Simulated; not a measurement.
# Sb4, r2SCAN: a self-consistent calculation at fixed positions

Program: an electronic-structure code (development build), plane waves with its own PAW datasets. The cell is a known structure type with other elements put in, at an estimated volume. It was generated, and needn't be a real material.

## Input

Lengths are in Å, energies in eV and positions fractional. Keys for the starting density, mixing and convergence are left out.

```yaml
crystal:
  lattice:
    - [3.861058, 0.0, 0.0]
    - [1.930529, -6.124598, 0.0]
    - [0.0, 0.0, -5.110429]
  atoms:
    - { symbol: Sb, position: [0.098, 0.804, 0.91] }
    - { symbol: Sb, position: [0.402, 0.196, 0.41] }
    - { symbol: Sb, position: [0.902, 0.196, 0.09] }
    - { symbol: Sb, position: [0.598, 0.804, 0.59] }
kpoints:
  mp_grid: { grid: [5, 3, 4], shift: [0.0, 0.0, 0.0] }
magnetization:
  spin_polarized: false
scf:
  occupations: { method: fermi_dirac }
  lower_state_search: "off"
hamiltonian:
  pseudopotentials: { kind: paw }
  xc: r2scan
basis:
  ecutwfc: 500
```

## Result

- Free energy: -25993.4994 eV per cell, -6498.3749 eV per atom (its zero depends on the PAW datasets)
- Energy extrapolated to zero smearing: -25993.4967 eV per cell
- Valence electrons: 60
- k-points at the start of the run: 24
- Spin: not polarised

Electrons near each atom are the smooth valence density's integral over a sphere (radii in Å: Sb 1.40). The spheres may overlap, only waves up to 11 Å⁻¹ are summed, and the values aren't ionic charges.

| Atom | Electrons |
|---|---|
| Sb 1 | 13.47 |
| Sb 2 | 13.47 |
| Sb 3 | 13.47 |
| Sb 4 | 13.47 |

Long-wave Fourier components of the smooth valence density, as its integral over the cell times exp(-iG·r), in electrons:

| h k l | d, Å | Re | Im |
|---|---|---|---|
| 0 1 0 | 6.125 | 17.0 | 0.00 |
| 0 1 1 | 3.924 | -21.5 | 0.00 |
| 0 1 -1 | 3.924 | 21.5 | 0.00 |
| 0 2 0 | 3.062 | -28.1 | 0.00 |
| 1 0 1 | 2.988 | 24.6 | 0.00 |
| 1 0 -1 | 2.988 | 24.6 | 0.00 |
| 1 1 1 | 2.988 | 24.6 | 0.00 |
| 1 1 -1 | 2.988 | 24.6 | 0.00 |
| 0 2 1 | 2.627 | -10.8 | 0.00 |
| 0 2 -1 | 2.627 | 10.8 | 0.00 |
| 0 0 2 | 2.555 | 13.1 | 0.00 |
| 1 2 1 | 2.459 | -6.90 | 0.00 |
| 1 2 -1 | 2.459 | -6.90 | 0.00 |
| 1 -1 1 | 2.459 | -6.91 | 0.00 |

This state isn't known to be the ground state.
